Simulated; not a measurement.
# F8Ba2Cu2, PBEsol: a self-consistent calculation at fixed positions

Program: an electronic-structure code (development build), plane waves with its own PAW datasets. The cell is disordered. It was generated, and needn't be a real material.

## Input

Lengths are in Å, energies in eV and positions fractional. Keys for the starting density, mixing and convergence are left out.

```yaml
crystal:
  lattice:
    - [4.949903, 0.694674, -1.193297]
    - [1.118676, 6.189155, 1.020712]
    - [3.339997, -0.649766, 5.42757]
  atoms:
    - { symbol: F, position: [0.238898, 0.021348, 0.401783] }
    - { symbol: F, position: [0.416577, 0.896292, 0.806588] }
    - { symbol: F, position: [0.021319, 0.874245, 0.350749] }
    - { symbol: F, position: [0.260012, 0.439489, 0.624674] }
    - { symbol: F, position: [0.890406, 0.713469, 0.642347] }
    - { symbol: F, position: [0.483508, 0.660339, 0.180884] }
    - { symbol: F, position: [0.090212, 0.68031, 0.82923] }
    - { symbol: F, position: [0.251358, 0.875051, 0.087158] }
    - { symbol: Ba, position: [0.714702, 0.047178, 0.038624] }
    - { symbol: Ba, position: [0.006142, 0.458498, 0.256009] }
    - { symbol: Cu, position: [0.550994, 0.530838, 0.783952], spin: 1.0 }
    - { symbol: Cu, position: [0.605039, 0.135007, 0.553183], spin: 1.0 }
kpoints:
  mp_grid: { grid: [4, 3, 3], shift: [0.0, 0.0, 0.0] }
magnetization:
  spin_polarized: true
scf:
  occupations: { method: cold, width: 0.2928 }
hamiltonian:
  pseudopotentials: { kind: paw }
  xc: pbesol
basis:
  ecutwfc: 420
```

## Result

- Free energy: -31296.1862 eV per cell, -2608.0155 eV per atom (its zero depends on the PAW datasets)
- Energy extrapolated to zero smearing: -31296.2237 eV per cell
- Valence electrons: 114
- k-points at the start of the run: 19
- Spin: collinear
- Total spin moment of the cell: about 0.1 μB

Electrons near each atom are the smooth valence density's integral over a sphere (radii in Å: F 0.96, Ba 1.40, Cu 1.40). The spheres may overlap, only waves up to 11 Å⁻¹ are summed, and the values aren't ionic charges. The spin moments are the program's own, from other spheres that don't overlap.

| Atom | Electrons | Spin moment, μB |
|---|---|---|
| F 1 | 6.62 | 0.10 |
| F 2 | 6.61 | -0.14 |
| F 3 | 6.59 | 0.02 |
| F 4 | 6.58 | 0.00 |
| F 5 | 6.56 | 0.28 |
| F 6 | 6.65 | -0.07 |
| F 7 | 6.62 | 0.23 |
| F 8 | 6.62 | -0.35 |
| Ba 9 | 7.32 | 0.00 |
| Ba 10 | 7.29 | 0.00 |
| Cu 11 | 18.03 | 0.05 |
| Cu 12 | 17.99 | 0.00 |

Long-wave Fourier components of the smooth valence density, as the integral over the cell of the density times exp(-iG·r), in electrons:

| h k l | d, Å | Re | Im |
|---|---|---|---|
| 0 1 0 | 6.137 | 1.47 | 14.5 |
| 0 0 1 | 6.117 | -10.6 | 17.2 |
| 1 0 0 | 4.774 | -19.9 | -2.02 |
| 0 1 1 | 4.460 | -10.4 | -0.40 |
| 1 0 1 | 4.380 | -9.33 | -25.0 |
| 1 1 0 | 4.296 | 12.5 | 11.0 |
| 0 1 -1 | 4.216 | -5.99 | 34.0 |
| 1 1 1 | 4.101 | -0.55 | -17.7 |
| 1 -1 0 | 3.397 | -8.23 | -11.4 |
| 1 0 -1 | 3.351 | 6.97 | 14.2 |
| 1 -1 1 | 3.196 | 5.44 | 13.9 |
| 1 1 -1 | 3.126 | 20.6 | -20.8 |
| 0 2 0 | 3.069 | 17.8 | -13.5 |
| 0 0 2 | 3.059 | -11.4 | -5.62 |

This state isn't known to be the ground state.
